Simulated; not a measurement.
# NaS2Cr, revPBE0: a self-consistent calculation at fixed positions

Program: an electronic-structure code (development build), plane waves with its own PAW datasets. The cell matches entry 1538537 of the Crystallography Open Database, at 0.984 times its volume per atom.

## Input

Lengths are in Å, energies in eV and positions fractional. Keys for the starting density, mixing and convergence are left out.

```yaml
crystal:
  lattice:
    - [3.514998, 0.0, 0.0]
    - [-1.757499, 3.044084, 0.0]
    - [-1.757499, 1.014695, 6.461738]
  atoms:
    - { symbol: Na, position: [0.5, 0.5, 0.5] }
    - { symbol: S, position: [0.263, 0.737, 0.789] }
    - { symbol: S, position: [0.737, 0.263, 0.211] }
    - { symbol: Cr, position: [0.0, 0.0, 0.0], spin: 3.0 }
kpoints:
  mp_grid: { grid: [4, 4, 2], shift: [0, 0, 0] }
magnetization:
  spin_polarized: true
scf:
  occupations: { method: fermi_dirac }
hamiltonian:
  pseudopotentials: { kind: paw }
  xc: revpbe0
basis:
  ecutwfc: 420
```

## Result

The hybrid ran on the mesh above. Its free energy and density were then corrected to a 6×6×3 mesh, by adding the change that a revPBE run showed between the two meshes.

- Free energy: -6681.5003 eV per cell, -1670.3751 eV per atom (its zero depends on the PAW datasets)
- Valence electrons: 35
- k-points at the start of the run: 14
- Spin: collinear
- Total spin moment of the cell: about 3.0 μB

Electrons near each atom are the smooth valence density's integral over a sphere (radii in Å: Na 1.40, S 1.32, Cr 1.40). The spheres may overlap, only waves up to 11 Å⁻¹ are summed, and the values aren't ionic charges. The spin moments are the program's own, from other spheres that don't overlap.

| Atom | Electrons | Spin moment, μB |
|---|---|---|
| Na 1 | 8.37 | 0.00 |
| S 2 | 5.48 | -0.09 |
| S 3 | 5.48 | -0.09 |
| Cr 4 | 13.24 | 2.89 |

Long-wave Fourier components of the smooth valence density, as its integral over the cell times exp(-iG·r), in electrons:

| h k l | d, Å | Re | Im |
|---|---|---|---|
| 0 0 1 | 6.462 | 6.84 | 0.00 |
| 0 0 2 | 3.231 | 11.2 | 0.00 |
| 0 1 0 | 3.007 | 2.21 | 0.00 |
| 1 0 0 | 3.007 | 2.21 | 0.00 |
| 1 -1 -1 | 3.007 | 2.21 | 0.00 |
| 0 1 1 | 2.904 | 10.7 | 0.00 |
| 1 0 -1 | 2.904 | 10.7 | 0.00 |
| 1 -1 0 | 2.904 | 10.7 | 0.00 |
| 0 1 -1 | 2.578 | 18.2 | 0.00 |
| 1 0 1 | 2.578 | 18.2 | 0.00 |
| 1 -1 -2 | 2.578 | 18.2 | 0.00 |
| 0 1 2 | 2.394 | 0.60 | 0.00 |
| 1 0 -2 | 2.394 | 0.60 | 0.00 |
| 1 -1 1 | 2.394 | 0.60 | 0.00 |

This state isn't known to be the ground state. A hybrid can settle in a wrong state on a partly filled d or f shell, so these values are doubtful.
